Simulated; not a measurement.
# Li2S2H, a composed functional: a self-consistent calculation at fixed positions

Program: an electronic-structure code (development build), plane waves with its own PAW datasets. The cell is a crystal's, with a point defect. It was generated, and needn't be a real material.

## Input

Lengths are in Å, energies in eV and positions fractional. Keys for the starting density, mixing and convergence are left out.

```yaml
crystal:
  lattice:
    - [-6.127028, 0.125948, -0.073683]
    - [0.090466, -2.700775, 2.78515]
    - [-0.024467, 2.683474, 2.767525]
  atoms:
    - { symbol: Li, position: [0.540487, 0.511677, 0.493221] }
    - { symbol: Li, position: [0.011887, 0.437672, 0.458139] }
    - { symbol: S, position: [0.22897, 0.478286, 0.941877] }
    - { symbol: S, position: [0.725389, 0.031478, 0.471527] }
    - { symbol: H, position: [0.253366, 0.132874, 0.980173] }
kpoints:
  mp_grid: { grid: [2, 3, 3], shift: [0, 0, 0] }
magnetization:
  spin_polarized: false
scf:
  occupations: { method: fermi_dirac }
hamiltonian:
  pseudopotentials: { kind: paw }
  xc:
    exchange: hjs_pbesol
    correlation: pbesol
    exx: { coeff: 0.281, omega: 0.193 }
basis:
  ecutwfc: 420
```

## Result

The hybrid ran on the mesh above. Its free energy and density were then corrected to a 3×5×5 mesh, by adding the change that a PBEsol run showed between the two meshes.

- Free energy: -2208.1241 eV per cell, -441.6248 eV per atom (its zero depends on the PAW datasets)
- Valence electrons: 19
- k-points at the start of the run: 10
- Spin: not polarised

Electrons near each atom are the smooth valence density's integral over a sphere (radii in Å: Li 1.40, S 1.32, H 0.66). The spheres may overlap, only waves up to 11 Å⁻¹ are summed, and the values aren't ionic charges.

| Atom | Electrons |
|---|---|
| Li 1 | 2.99 |
| Li 2 | 2.96 |
| S 3 | 5.48 |
| S 4 | 5.11 |
| H 5 | 0.73 |

Long-wave Fourier components of the smooth valence density, as its integral over the cell times exp(-iG·r), in electrons:

| h k l | d, Å | Re | Im |
|---|---|---|---|
| 1 0 0 | 6.122 | -0.06 | -0.40 |
| 0 1 0 | 3.875 | -3.74 | -2.47 |
| 0 0 1 | 3.853 | -3.69 | 0.11 |
| 1 -1 0 | 3.345 | -0.39 | 6.18 |
| 1 0 1 | 3.281 | 2.53 | -6.95 |
| 1 0 -1 | 3.241 | -0.79 | -6.44 |
| 1 1 0 | 3.207 | -1.21 | 4.10 |
| 2 0 0 | 3.061 | -2.18 | -2.67 |
| 0 1 1 | 2.776 | -0.64 | -0.42 |
| 0 1 -1 | 2.690 | -0.31 | 0.84 |
| 1 -1 -1 | 2.551 | 1.01 | -1.24 |
| 1 1 1 | 2.506 | -1.44 | 0.70 |
| 1 -1 1 | 2.502 | 0.71 | -0.19 |
| 2 -1 0 | 2.458 | -2.82 | 0.68 |

This state isn't known to be the ground state.
